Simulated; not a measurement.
# Nd2Ir2In8, PBE: a self-consistent calculation at fixed positions

Program: an electronic-structure code (development build), plane waves with its own PAW datasets. The cell is a known structure type with other elements put in, then strained and with its atoms displaced. It was generated, and needn't be a real material.

## Input

Lengths are in Å, energies in eV and positions fractional. Keys for the starting density, mixing and convergence are left out.

```yaml
crystal:
  lattice:
    - [4.656408, -0.027021, 0.016352]
    - [2.378725, -8.974208, -0.099633]
    - [-0.026186, -0.09234, -7.058493]
  atoms:
    - { symbol: Nd, position: [0.37369, 0.262857, 0.746259] }
    - { symbol: Nd, position: [0.596053, 0.730641, 0.267892] }
    - { symbol: Ir, position: [0.710499, 0.559139, 0.768715] }
    - { symbol: Ir, position: [0.295218, 0.416417, 0.239192] }
    - { symbol: In, position: [0.139402, 0.638183, 0.968495] }
    - { symbol: In, position: [0.843985, 0.371478, 0.458785] }
    - { symbol: In, position: [0.807525, 0.355487, 0.036697] }
    - { symbol: In, position: [0.185726, 0.645838, 0.521274] }
    - { symbol: In, position: [0.544488, 0.854536, 0.752458] }
    - { symbol: In, position: [0.414499, 0.135449, 0.259767] }
    - { symbol: In, position: [0.992576, 0.000762, 0.983372] }
    - { symbol: In, position: [0.982405, 0.006493, 0.488548] }
kpoints:
  mp_grid: { grid: [4, 2, 3], shift: [0.0, 0.5, 0.0] }
magnetization:
  spin_polarized: false
scf:
  occupations: { method: fermi_dirac }
  lower_state_search: "off"
hamiltonian:
  pseudopotentials: { kind: paw }
  xc: pbe
basis:
  ecutwfc: 420
```

## Result

- Free energy: -83315.5646 eV per cell, -6942.9637 eV per atom (its zero depends on the PAW datasets)
- Energy extrapolated to zero smearing: -83314.8740 eV per cell
- Valence electrons: 166
- k-points at the start of the run: 12
- Spin: not polarised

Electrons near each atom are the smooth valence density's integral over a sphere (radii in Å: Nd 1.40, Ir 1.40, In 1.40). The spheres may overlap, only waves up to 11 Å⁻¹ are summed, and the values aren't ionic charges.

| Atom | Electrons |
|---|---|
| Nd 1 | 11.47 |
| Nd 2 | 11.52 |
| Ir 3 | 15.93 |
| Ir 4 | 15.99 |
| In 5 | 11.56 |
| In 6 | 11.57 |
| In 7 | 11.63 |
| In 8 | 11.54 |
| In 9 | 11.48 |
| In 10 | 11.55 |
| In 11 | 11.38 |
| In 12 | 11.40 |

Long-wave Fourier components of the smooth valence density, as its integral over the cell times exp(-iG·r), in electrons:

| h k l | d, Å | Re | Im |
|---|---|---|---|
| 0 1 0 | 8.958 | -22.8 | -1.78 |
| 0 0 1 | 7.057 | 0.64 | -1.40 |
| 0 1 1 | 5.612 | -16.7 | -0.43 |
| 0 1 -1 | 5.477 | 12.2 | -1.52 |
| 1 1 0 | 4.519 | 0.81 | -2.99 |
| 1 0 0 | 4.494 | -0.56 | -1.27 |
| 0 2 0 | 4.479 | 6.67 | 0.81 |
| 0 2 1 | 3.825 | 6.54 | 2.88 |
| 1 0 -1 | 3.814 | 14.6 | 1.97 |
| 1 1 -1 | 3.807 | -11.0 | 0.84 |
| 1 1 1 | 3.804 | 11.8 | 2.21 |
| 1 0 1 | 3.768 | -12.3 | 2.73 |
| 0 2 -1 | 3.739 | -3.00 | -0.86 |
| 1 2 0 | 3.693 | 9.28 | 3.63 |

This state isn't known to be the ground state.
